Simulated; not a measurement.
# Yb2Tl2, PBE: a self-consistent calculation at fixed positions

Program: an electronic-structure code (development build), plane waves with its own PAW datasets. The cell is disordered. It was generated, and needn't be a real material.

## Input

Lengths are in Å, energies in eV and positions fractional. Keys for the starting density, mixing and convergence are left out.

```yaml
crystal:
  lattice:
    - [5.719285, -0.627776, -0.641678]
    - [-0.093369, 3.976423, 0.626161]
    - [0.093836, 0.499666, 5.657902]
  atoms:
    - { symbol: Yb, position: [0.883985, 0.210233, 0.324648] }
    - { symbol: Yb, position: [0.354551, 0.750113, 0.50136] }
    - { symbol: Tl, position: [0.392723, 0.406025, 0.061822] }
    - { symbol: Tl, position: [0.037072, 0.881897, 0.914798] }
kpoints:
  mp_grid: { grid: [3, 5, 4], shift: [0.5, 0.5, 0.5] }
magnetization:
  spin_polarized: false
scf:
  occupations: { method: fermi_dirac }
  lower_state_search: "off"
hamiltonian:
  pseudopotentials: { kind: paw }
  xc: pbe
basis:
  ecutwfc: 420
```

## Result

- Free energy: -50478.3040 eV per cell, -12619.5760 eV per atom (its zero depends on the PAW datasets)
- Energy extrapolated to zero smearing: -50478.2042 eV per cell
- Valence electrons: 74
- k-points at the start of the run: 30
- Spin: not polarised

Electrons near each atom are the smooth valence density's integral over a sphere (radii in Å: Yb 1.40, Tl 1.40). The spheres may overlap, only waves up to 11 Å⁻¹ are summed, and the values aren't ionic charges.

| Atom | Electrons |
|---|---|
| Yb 1 | 22.02 |
| Yb 2 | 22.02 |
| Tl 3 | 11.43 |
| Tl 4 | 11.38 |

Long-wave Fourier components of the smooth valence density, as its integral over the cell times exp(-iG·r), in electrons:

| h k l | d, Å | Re | Im |
|---|---|---|---|
| 1 0 0 | 5.712 | 4.92 | -11.8 |
| 0 0 1 | 5.499 | -11.5 | -17.1 |
| 1 0 -1 | 4.110 | -4.14 | 8.01 |
| 0 1 0 | 3.876 | 3.81 | 1.61 |
| 1 0 1 | 3.828 | 16.1 | -3.07 |
| 0 1 1 | 3.579 | -23.4 | -7.84 |
| 1 -1 0 | 3.414 | -9.73 | 20.4 |
| 1 -1 -1 | 3.283 | 10.9 | -28.5 |
| 1 1 0 | 3.034 | 35.0 | -9.20 |
| 0 1 -1 | 2.872 | 14.9 | -9.50 |
| 2 0 0 | 2.856 | 5.03 | 34.7 |
| 1 1 1 | 2.832 | -19.0 | 12.6 |
| 0 0 2 | 2.749 | 13.6 | 13.4 |
| 1 -1 1 | 2.627 | 37.8 | -13.4 |

This state isn't known to be the ground state.
